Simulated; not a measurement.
# SeAu, BLYP: a self-consistent calculation at fixed positions

Program: an electronic-structure code (development build), plane waves with its own PAW datasets. The cell is a known structure type with other elements put in, then strained and with its atoms displaced. It was generated, and needn't be a real material.

## Input

Lengths are in Å, energies in eV and positions fractional. Keys for the starting density, mixing and convergence are left out.

```yaml
crystal:
  lattice:
    - [-0.042691, 2.886153, 2.897211]
    - [2.862767, -0.029042, 2.883562]
    - [2.858765, 2.868503, -0.02504]
  atoms:
    - { symbol: Se, position: [0.242706, 0.239429, 0.263131] }
    - { symbol: Au, position: [0.006574, 0.993716, 0.996428] }
kpoints:
  mp_grid: { grid: [5, 5, 5], shift: [0.5, 0.0, 0.5] }
magnetization:
  spin_polarized: false
scf:
  occupations: { method: fermi_dirac }
  lower_state_search: "off"
hamiltonian:
  pseudopotentials: { kind: paw }
  xc: blyp
basis:
  ecutwfc: 420
```

## Result

- Free energy: -18655.9181 eV per cell, -9327.9590 eV per atom (its zero depends on the PAW datasets)
- Energy extrapolated to zero smearing: -18655.8899 eV per cell
- Valence electrons: 35
- k-points at the start of the run: 63
- Spin: not polarised

Electrons near each atom are the smooth valence density's integral over a sphere (radii in Å: Se 1.40, Au 1.40). The spheres may overlap, only waves up to 11 Å⁻¹ are summed, and the values aren't ionic charges.

| Atom | Electrons |
|---|---|
| Se 1 | 15.16 |
| Au 2 | 17.95 |

Long-wave Fourier components of the smooth valence density, as the integral over the cell of the density times exp(-iG·r), in electrons:

| h k l | d, Å | Re | Im |
|---|---|---|---|
| 1 0 0 | 3.368 | 13.3 | -12.1 |
| 0 1 0 | 3.347 | 13.5 | -11.0 |
| 0 0 1 | 3.341 | 11.8 | -11.2 |
| 1 1 1 | 3.302 | 12.3 | 11.7 |
| 1 1 0 | 2.903 | 0.79 | -1.22 |
| 1 0 1 | 2.892 | 0.72 | 0.17 |
| 0 1 1 | 2.882 | 0.68 | 0.87 |
| 1 0 -1 | 2.059 | 15.3 | 0.54 |
| 1 -1 0 | 2.058 | 15.4 | -0.77 |
| 0 1 -1 | 2.053 | 15.3 | 1.31 |
| 2 1 1 | 2.044 | 15.3 | 0.44 |
| 1 2 1 | 2.031 | 15.1 | 1.19 |
| 1 1 2 | 2.025 | 15.1 | -0.10 |
| 2 1 0 | 1.756 | 4.42 | 6.45 |

This state isn't known to be the ground state.
